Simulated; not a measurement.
# Nb4Se8Ga, PBE: a self-consistent calculation at fixed positions

Program: an electronic-structure code (development build), plane waves with its own PAW datasets. The cell is strained, with displaced atoms. It was generated, and needn't be a real material.

## Input

Lengths are in Å, energies in eV and positions fractional. Keys for the starting density, mixing and convergence are left out.

```yaml
crystal:
  lattice:
    - [0.026208, 5.198813, 5.24258]
    - [5.278405, 0.002375, 5.266413]
    - [5.256287, 5.200528, 0.024493]
  atoms:
    - { symbol: Nb, position: [0.406616, 0.394259, 0.393592] }
    - { symbol: Nb, position: [0.815526, 0.399005, 0.390464] }
    - { symbol: Nb, position: [0.408315, 0.384504, 0.805109] }
    - { symbol: Nb, position: [0.400392, 0.806942, 0.394509] }
    - { symbol: Se, position: [0.642716, 0.635733, 0.631815] }
    - { symbol: Se, position: [0.115181, 0.627266, 0.625104] }
    - { symbol: Se, position: [0.631011, 0.634827, 0.096467] }
    - { symbol: Se, position: [0.640499, 0.091551, 0.636644] }
    - { symbol: Se, position: [0.137791, 0.139496, 0.128125] }
    - { symbol: Se, position: [0.596724, 0.144613, 0.122709] }
    - { symbol: Se, position: [0.134296, 0.139371, 0.605703] }
    - { symbol: Se, position: [0.134154, 0.609306, 0.133684] }
    - { symbol: Ga, position: [0.999994, 0.003426, 0.995413] }
kpoints:
  mp_grid: { grid: [3, 3, 3], shift: [0.0, 0.0, 0.0] }
magnetization:
  spin_polarized: false
scf:
  occupations: { method: fermi_dirac }
  lower_state_search: "off"
hamiltonian:
  pseudopotentials: { kind: paw }
  xc: pbe
basis:
  ecutwfc: 420
```

## Result

- Free energy: -65755.2939 eV per cell, -5058.0995 eV per atom (its zero depends on the PAW datasets)
- Energy extrapolated to zero smearing: -65755.1913 eV per cell
- Valence electrons: 193
- k-points at the start of the run: 14
- Spin: not polarised

Electrons near each atom are the smooth valence density's integral over a sphere (radii in Å: Nb 1.40, Se 1.40, Ga 1.40). The spheres may overlap, only waves up to 11 Å⁻¹ are summed, and the values aren't ionic charges.

| Atom | Electrons |
|---|---|
| Nb 1 | 11.44 |
| Nb 2 | 11.37 |
| Nb 3 | 11.43 |
| Nb 4 | 11.38 |
| Se 5 | 15.15 |
| Se 6 | 15.30 |
| Se 7 | 15.25 |
| Se 8 | 15.22 |
| Se 9 | 15.12 |
| Se 10 | 15.14 |
| Se 11 | 15.12 |
| Se 12 | 15.10 |
| Ga 13 | 12.19 |

Long-wave Fourier components of the smooth valence density, as its integral over the cell times exp(-iG·r), in electrons:

| h k l | d, Å | Re | Im |
|---|---|---|---|
| 1 1 1 | 6.061 | -9.14 | 7.46 |
| 0 1 0 | 6.057 | -10.8 | -10.5 |
| 0 0 1 | 6.024 | -9.06 | -8.41 |
| 1 0 0 | 6.021 | -11.4 | -9.08 |
| 0 1 1 | 5.254 | 13.8 | 0.71 |
| 1 1 0 | 5.242 | 10.4 | 0.01 |
| 1 0 1 | 5.199 | 8.66 | 0.13 |
| 1 2 1 | 3.728 | 13.7 | 1.83 |
| 1 1 2 | 3.697 | 13.6 | 2.23 |
| 1 0 -1 | 3.694 | 13.0 | 0.13 |
| 1 -1 0 | 3.694 | 13.5 | 0.10 |
| 2 1 1 | 3.691 | 13.9 | 1.45 |
| 0 1 -1 | 3.691 | 13.2 | -4.16 |
| 1 2 2 | 3.173 | 16.2 | 12.5 |

This state isn't known to be the ground state.
